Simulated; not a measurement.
# Hf2O2Pd2, r2SCAN: a self-consistent calculation at fixed positions

Program: an electronic-structure code (development build), plane waves with its own PAW datasets. The cell is a known structure type with other elements put in, at an estimated volume. It was generated, and needn't be a real material.

## Input

Lengths are in Å, energies in eV and positions fractional. Keys for the starting density, mixing and convergence are left out.

```yaml
crystal:
  lattice:
    - [3.33013288, 0.0, 0.0]
    - [0.0, 3.33013288, 0.0]
    - [0.0, 0.0, 7.55417863]
  atoms:
    - { symbol: Hf, position: [0.0, 0.5, 0.13] }
    - { symbol: Hf, position: [0.5, 0.0, 0.87] }
    - { symbol: O, position: [0.0, 0.0, 0.0] }
    - { symbol: O, position: [0.5, 0.5, 0.0] }
    - { symbol: Pd, position: [0.0, 0.5, 0.67] }
    - { symbol: Pd, position: [0.5, 0.0, 0.33] }
kpoints:
  mp_grid: { grid: [5, 5, 3], shift: [0.5, 0.5, 0.5] }
magnetization:
  spin_polarized: false
scf:
  occupations: { method: methfessel_paxton, width: 0.0184 }
  lower_state_search: "off"
hamiltonian:
  pseudopotentials: { kind: paw }
  xc: r2scan
basis:
  ecutwfc: 500
```

## Result

- Free energy: -46577.6834 eV per cell, -7762.9472 eV per atom (its zero depends on the PAW datasets)
- Energy extrapolated to zero smearing: -46577.6833 eV per cell
- Valence electrons: 100
- k-points at the start of the run: 12
- Spin: not polarised

Electrons near each atom are the smooth valence density's integral over a sphere (radii in Å: Hf 1.40, O 0.95, Pd 1.40). The spheres may overlap, only waves up to 11 Å⁻¹ are summed, and the values aren't ionic charges.

| Atom | Electrons |
|---|---|
| Hf 1 | 25.12 |
| Hf 2 | 25.12 |
| O 3 | 6.22 |
| O 4 | 6.22 |
| Pd 5 | 17.36 |
| Pd 6 | 17.36 |

Long-wave Fourier components of the smooth valence density, as its integral over the cell times exp(-iG·r), in electrons:

| h k l | d, Å | Re | Im |
|---|---|---|---|
| 0 0 1 | 7.554 | 28.2 | 0.00 |
| 0 0 2 | 3.777 | -7.43 | 0.00 |
| 0 1 1 | 3.047 | 0.00 | 4.76 |
| 0 1 -1 | 3.047 | 0.00 | -4.76 |
| 1 0 1 | 3.047 | 0.00 | -4.76 |
| 1 0 -1 | 3.047 | 0.00 | 4.76 |
| 0 0 3 | 2.518 | 4.22 | 0.00 |
| 0 1 2 | 2.498 | 0.00 | 46.9 |
| 0 1 -2 | 2.498 | 0.00 | -46.9 |
| 1 0 2 | 2.498 | 0.00 | -46.9 |
| 1 0 -2 | 2.498 | 0.00 | 46.9 |
| 1 1 0 | 2.355 | -39.7 | 0.00 |
| 1 -1 0 | 2.355 | -39.7 | 0.00 |
| 1 1 1 | 2.248 | -3.41 | 0.00 |

This state isn't known to be the ground state.
